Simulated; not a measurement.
# Cr2F6TiSe2, PBE +U: a self-consistent calculation at fixed positions

Program: an electronic-structure code (development build), plane waves with its own PAW datasets. The cell is a stack of two films. It was generated, and needn't be a real material.

## Input

Lengths are in Å, energies in eV and positions fractional. Keys for the starting density, mixing and convergence are left out.

```yaml
crystal:
  lattice:
    - [4.159406, 0.044546, -0.188581]
    - [-2.121319, -3.853855, 0.042811]
    - [-0.479981, 0.140243, 10.881741]
  atoms:
    - { symbol: Cr, position: [0.88193, 0.21267, 0.166898] }
    - { symbol: Cr, position: [0.578972, 0.633539, 0.402081] }
    - { symbol: F, position: [0.038991, 0.837182, 0.467434] }
    - { symbol: F, position: [0.130415, 0.006832, 0.127542] }
    - { symbol: F, position: [0.541255, 0.907551, 0.278348] }
    - { symbol: F, position: [0.126653, 0.404797, 0.391554] }
    - { symbol: F, position: [0.7047, 0.488402, 0.216035] }
    - { symbol: F, position: [0.208669, 0.544113, 0.041442] }
    - { symbol: Ti, position: [0.866694, 0.159012, 0.757146] }
    - { symbol: Se, position: [0.514719, 0.470527, 0.860413] }
    - { symbol: Se, position: [0.177267, 0.837878, 0.665275] }
kpoints:
  mp_grid: { grid: [5, 5, 2], shift: [0.0, 0.0, 0.5] }
magnetization:
  spin_polarized: true
scf:
  occupations: { method: fermi_dirac }
hamiltonian:
  pseudopotentials: { kind: paw }
  xc: pbe
  hubbard:
    projectors: all-electron-ortho-atomic
    sites:
      - { species: Cr, l: d, u: 5.38, j: 0.94 }
      - { species: Ti, l: d, u: 3.69, j: 0.79 }
basis:
  ecutwfc: 420
```

## Result

- Free energy: -25035.8744 eV per cell, -2275.9886 eV per atom (its zero depends on the PAW datasets)
- Energy extrapolated to zero smearing: -25035.8009 eV per cell
- Valence electrons: 114
- k-points at the start of the run: 25
- Spin: collinear
- Total spin moment of the cell: about 7.3 μB

Electrons near each atom are the smooth valence density's integral over a sphere (radii in Å: Cr 1.40, F 0.96, Ti 1.40, Se 1.40). The spheres may overlap, only waves up to 11 Å⁻¹ are summed, and the values aren't ionic charges. The spin moments are the program's own, from other spheres that don't overlap.

| Atom | Electrons | Spin moment, μB |
|---|---|---|
| Cr 1 | 13.96 | 2.23 |
| Cr 2 | 14.83 | 2.34 |
| F 3 | 6.79 | 0.00 |
| F 4 | 6.74 | -0.01 |
| F 5 | 6.80 | 0.01 |
| F 6 | 6.87 | 0.03 |
| F 7 | 6.75 | -0.01 |
| F 8 | 6.65 | -0.02 |
| Ti 9 | 10.68 | 0.83 |
| Se 10 | 14.92 | -0.06 |
| Se 11 | 15.01 | -0.05 |

Long-wave Fourier components of the smooth valence density, as its integral over the cell times exp(-iG·r), in electrons:

| h k l | d, Å | Re | Im |
|---|---|---|---|
| 0 0 1 | 10.846 | -2.01 | -8.79 |
| 0 0 2 | 5.423 | -20.5 | 2.15 |
| 0 1 0 | 3.830 | -8.37 | 4.93 |
| 1 -1 0 | 3.682 | 7.07 | 6.54 |
| 0 1 -1 | 3.643 | -4.28 | -23.0 |
| 0 0 3 | 3.615 | -9.62 | -19.0 |
| 1 0 0 | 3.611 | 5.46 | -0.62 |
| 0 1 1 | 3.580 | -9.04 | -16.4 |
| 1 -1 -1 | 3.559 | -12.3 | 5.22 |
| 1 0 -1 | 3.524 | -13.5 | 3.18 |
| 1 -1 1 | 3.419 | 12.6 | 6.39 |
| 1 0 1 | 3.336 | 7.40 | 2.43 |
| 0 1 -2 | 3.170 | -7.33 | 37.5 |
| 1 -1 -2 | 3.145 | 19.6 | -26.7 |

This state isn't known to be the ground state.
